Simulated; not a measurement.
# Si2SrPd2, r2SCAN: a self-consistent calculation at fixed positions

Program: an electronic-structure code (development build), plane waves with its own PAW datasets. The cell matches entry 1538944 of the Crystallography Open Database, at 0.999 times its volume per atom.

## Input

Lengths are in Å, energies in eV and positions fractional. Keys for the starting density, mixing and convergence are left out.

```yaml
crystal:
  lattice:
    - [-2.15422406, 2.15422406, 4.936222]
    - [2.15422406, -2.15422406, 4.936222]
    - [2.15422406, 2.15422406, -4.936222]
  atoms:
    - { symbol: Si, position: [0.375, 0.375, 0.0] }
    - { symbol: Si, position: [0.625, 0.625, 0.0] }
    - { symbol: Sr, position: [0.0, 0.0, 0.0] }
    - { symbol: Pd, position: [0.75, 0.25, 0.5] }
    - { symbol: Pd, position: [0.25, 0.75, 0.5] }
kpoints:
  mp_grid: { grid: [5, 5, 6], shift: [0.5, 0.5, 0.5] }
magnetization:
  spin_polarized: false
scf:
  occupations: { method: gaussian, width: 0.151 }
  lower_state_search: "off"
hamiltonian:
  pseudopotentials: { kind: paw }
  xc: r2scan
basis:
  ecutwfc: 500
```

## Result

- Free energy: -18808.5830 eV per cell, -3761.7166 eV per atom (its zero depends on the PAW datasets)
- Energy extrapolated to zero smearing: -18808.5663 eV per cell
- Valence electrons: 54
- k-points at the start of the run: 45
- Spin: not polarised

Electrons near each atom are the smooth valence density's integral over a sphere (radii in Å: Si 1.40, Sr 1.40, Pd 1.40). The spheres may overlap, only waves up to 11 Å⁻¹ are summed, and the values aren't ionic charges.

| Atom | Electrons |
|---|---|
| Si 1 | 3.53 |
| Si 2 | 3.53 |
| Sr 3 | 8.09 |
| Pd 4 | 17.50 |
| Pd 5 | 17.50 |

Long-wave Fourier components of the smooth valence density, as its integral over the cell times exp(-iG·r), in electrons:

| h k l | d, Å | Re | Im |
|---|---|---|---|
| 1 1 -1 | 4.936 | -23.2 | 0.00 |
| 0 1 0 | 3.949 | 3.37 | 0.00 |
| 0 1 -1 | 3.949 | 3.37 | 0.00 |
| 1 0 0 | 3.949 | 3.37 | 0.00 |
| 1 0 -1 | 3.949 | 3.37 | 0.00 |
| 0 0 1 | 3.046 | -16.7 | 0.00 |
| 1 -1 0 | 3.046 | -16.7 | 0.00 |
| 1 2 -2 | 2.615 | 4.72 | 0.00 |
| 1 2 -1 | 2.615 | 4.72 | 0.00 |
| 2 1 -2 | 2.615 | 4.72 | 0.00 |
| 2 1 -1 | 2.615 | 4.72 | 0.00 |
| 0 2 -1 | 2.592 | 24.3 | 0.00 |
| 1 1 0 | 2.592 | 24.3 | 0.00 |
| 1 1 -2 | 2.592 | 24.3 | 0.00 |

This state isn't known to be the ground state.
